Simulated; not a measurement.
# LiBr2O2H4, revPBE: a self-consistent calculation at fixed positions

Program: an electronic-structure code (development build), plane waves with its own PAW datasets. The cell is a known structure type with other elements put in, then strained and with its atoms displaced. It was generated, and needn't be a real material.

## Input

Lengths are in Å, energies in eV and positions fractional. Keys for the starting density, mixing and convergence are left out.

```yaml
crystal:
  lattice:
    - [3.931976, 4.591846, -0.103378]
    - [3.901244, -4.565972, 0.067566]
    - [0.605884, 0.072823, -3.619009]
  atoms:
    - { symbol: Li, position: [0.002462, 0.995685, 0.999399] }
    - { symbol: Br, position: [0.234417, 0.235896, 0.434511] }
    - { symbol: Br, position: [0.765141, 0.759067, 0.558445] }
    - { symbol: O, position: [0.242398, 0.763467, 0.998876] }
    - { symbol: O, position: [0.75926, 0.248783, 0.998618] }
    - { symbol: H, position: [0.412933, 0.781161, 0.880014] }
    - { symbol: H, position: [0.214186, 0.591419, 0.106195] }
    - { symbol: H, position: [0.593302, 0.200843, 0.107663] }
    - { symbol: H, position: [0.782536, 0.407329, 0.885076] }
kpoints:
  mp_grid: { grid: [3, 3, 5], shift: [0.5, 0.0, 0.5] }
magnetization:
  spin_polarized: false
scf:
  occupations: { method: cold, width: 0.0311 }
  lower_state_search: "off"
hamiltonian:
  pseudopotentials: { kind: paw }
  xc: revpbe
basis:
  ecutwfc: 420
```

## Result

- Free energy: -6984.4962 eV per cell, -776.0551 eV per atom (its zero depends on the PAW datasets)
- Energy extrapolated to zero smearing: -6984.4958 eV per cell
- Valence electrons: 33
- k-points at the start of the run: 23
- Spin: not polarised

Electrons near each atom are the smooth valence density's integral over a sphere (radii in Å: Li 1.40, Br 1.40, O 0.95, H 0.66). The spheres may overlap, only waves up to 11 Å⁻¹ are summed, and the values aren't ionic charges.

| Atom | Electrons |
|---|---|
| Li 1 | 2.80 |
| Br 2 | 5.99 |
| Br 3 | 6.00 |
| O 4 | 5.83 |
| O 5 | 5.91 |
| H 6 | 0.87 |
| H 7 | 0.85 |
| H 8 | 0.94 |
| H 9 | 1.00 |

Long-wave Fourier components of the smooth valence density, as its integral over the cell times exp(-iG·r), in electrons:

| h k l | d, Å | Re | Im |
|---|---|---|---|
| 1 0 0 | 5.902 | 3.16 | 0.00 |
| 0 1 0 | 5.901 | 2.88 | 0.07 |
| 1 -1 0 | 4.576 | -0.95 | -0.51 |
| 1 1 0 | 3.860 | 5.16 | -0.55 |
| 0 0 1 | 3.614 | 6.55 | -0.01 |
| 1 0 1 | 3.318 | -1.58 | -0.11 |
| 0 1 1 | 3.237 | -1.39 | -0.12 |
| 2 0 0 | 2.951 | -13.0 | -0.01 |
| 0 2 0 | 2.950 | -13.0 | 0.52 |
| 0 1 -1 | 2.947 | 3.77 | 0.02 |
| 1 1 1 | 2.894 | 16.7 | -0.02 |
| 1 -1 1 | 2.891 | -12.8 | -0.43 |
| 1 0 -1 | 2.890 | 3.61 | -0.01 |
| 2 -1 0 | 2.837 | 2.50 | -0.24 |

This state isn't known to be the ground state.
